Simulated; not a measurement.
# LuGe2, PBE: a self-consistent calculation at fixed positions

Program: an electronic-structure code (development build), plane waves with its own PAW datasets. The cell is a known structure type with other elements put in, at an estimated volume. It was generated, and needn't be a real material.

## Input

Lengths are in Å, energies in eV and positions fractional. Keys for the starting density, mixing and convergence are left out.

```yaml
crystal:
  lattice:
    - [0.0, 3.25835, 0.0]
    - [3.25835, 0.0, 0.0]
    - [1.629175, 1.629175, -5.767458]
  atoms:
    - { symbol: Lu, position: [0.0, 0.0, 0.0] }
    - { symbol: Ge, position: [0.333, 0.333, 0.334] }
    - { symbol: Ge, position: [0.667, 0.667, 0.666] }
kpoints:
  mp_grid: { grid: [6, 6, 3], shift: [0.5, 0.5, 0.0] }
magnetization:
  spin_polarized: false
scf:
  occupations: { method: gaussian, width: 0.0878 }
  lower_state_search: "off"
hamiltonian:
  pseudopotentials: { kind: paw }
  xc: pbe
basis:
  ecutwfc: 420
```

## Result

- Free energy: -23322.8160 eV per cell, -7774.2720 eV per atom (its zero depends on the PAW datasets)
- Energy extrapolated to zero smearing: -23322.8093 eV per cell
- Valence electrons: 53
- k-points at the start of the run: 33
- Spin: not polarised

Electrons near each atom are the smooth valence density's integral over a sphere (radii in Å: Lu 1.40, Ge 1.40). The spheres may overlap, only waves up to 11 Å⁻¹ are summed, and the values aren't ionic charges.

| Atom | Electrons |
|---|---|
| Lu 1 | 23.05 |
| Ge 2 | 12.81 |
| Ge 3 | 12.81 |

Long-wave Fourier components of the smooth valence density, as its integral over the cell times exp(-iG·r), in electrons:

| h k l | d, Å | Re | Im |
|---|---|---|---|
| 0 0 1 | 5.768 | 9.65 | 0.00 |
| 0 1 0 | 3.136 | 7.73 | 0.00 |
| 0 1 1 | 3.136 | 7.72 | 0.00 |
| 1 0 0 | 3.136 | 7.73 | 0.00 |
| 1 0 1 | 3.136 | 7.72 | 0.00 |
| 0 0 2 | 2.884 | 7.49 | 0.00 |
| 0 1 2 | 2.486 | 32.3 | 0.00 |
| 0 1 -1 | 2.486 | 32.2 | 0.00 |
| 1 0 2 | 2.486 | 32.3 | 0.00 |
| 1 0 -1 | 2.486 | 32.2 | 0.00 |
| 1 1 1 | 2.304 | 30.4 | 0.00 |
| 1 -1 0 | 2.304 | 30.4 | 0.00 |
| 1 1 0 | 2.140 | 5.66 | 0.00 |
| 1 1 2 | 2.140 | 5.65 | 0.00 |

This state isn't known to be the ground state.
